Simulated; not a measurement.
# LaBAl2Ru2, PBE: a self-consistent calculation at fixed positions

Program: an electronic-structure code (development build), plane waves with its own PAW datasets. The cell is strained, with displaced atoms. It was generated, and needn't be a real material.

## Input

Lengths are in Å, energies in eV and positions fractional. Keys for the starting density, mixing and convergence are left out.

```yaml
crystal:
  lattice:
    - [4.134579, 0.035887, -0.020614]
    - [0.035887, 4.220414, -0.09824]
    - [-0.027717, -0.13209, 5.543394]
  atoms:
    - { symbol: La, position: [0.029567, 0.991705, 0.477474] }
    - { symbol: B, position: [0.029859, 0.015488, 0.978528] }
    - { symbol: Al, position: [0.540006, 0.529347, 0.238638] }
    - { symbol: Al, position: [0.508139, 0.460653, 0.772804] }
    - { symbol: Ru, position: [0.973522, 0.453929, 0.985683] }
    - { symbol: Ru, position: [0.50395, 0.992408, 0.994549] }
kpoints:
  mp_grid: { grid: [4, 4, 3], shift: [0.5, 0.0, 0.5] }
magnetization:
  spin_polarized: false
scf:
  occupations: { method: fermi_dirac, width: 0.057 }
  lower_state_search: "off"
hamiltonian:
  pseudopotentials: { kind: paw }
  xc: pbe
basis:
  ecutwfc: 420
```

## Result

- Free energy: -19240.3848 eV per cell, -3206.7308 eV per atom (its zero depends on the PAW datasets)
- Energy extrapolated to zero smearing: -19240.3729 eV per cell
- Valence electrons: 52
- k-points at the start of the run: 24
- Spin: not polarised

Electrons near each atom are the smooth valence density's integral over a sphere (radii in Å: La 1.40, B 1.15, Al 1.40, Ru 1.40). The spheres may overlap, only waves up to 11 Å⁻¹ are summed, and the values aren't ionic charges.

| Atom | Electrons |
|---|---|
| La 1 | 8.26 |
| B 2 | 3.44 |
| Al 3 | 2.63 |
| Al 4 | 2.79 |
| Ru 5 | 15.80 |
| Ru 6 | 15.68 |

Long-wave Fourier components of the smooth valence density, as its integral over the cell times exp(-iG·r), in electrons:

| h k l | d, Å | Re | Im |
|---|---|---|---|
| 0 0 1 | 5.539 | 22.3 | 0.89 |
| 0 1 0 | 4.216 | 6.21 | -2.90 |
| 1 0 0 | 4.134 | 5.32 | 1.22 |
| 0 1 -1 | 3.433 | -3.68 | -2.01 |
| 1 0 -1 | 3.328 | -3.30 | 2.52 |
| 1 0 1 | 3.298 | -3.45 | 2.72 |
| 0 1 1 | 3.281 | -2.11 | -3.93 |
| 1 1 0 | 2.977 | -12.1 | -5.65 |
| 1 -1 0 | 2.927 | -12.9 | 0.64 |
| 0 0 2 | 2.769 | 21.3 | 3.52 |
| 1 1 -1 | 2.667 | -18.4 | -2.73 |
| 1 -1 1 | 2.616 | -18.6 | 0.88 |
| 1 1 1 | 2.580 | -17.3 | -5.05 |
| 1 -1 -1 | 2.561 | -17.8 | 3.42 |

This state isn't known to be the ground state.
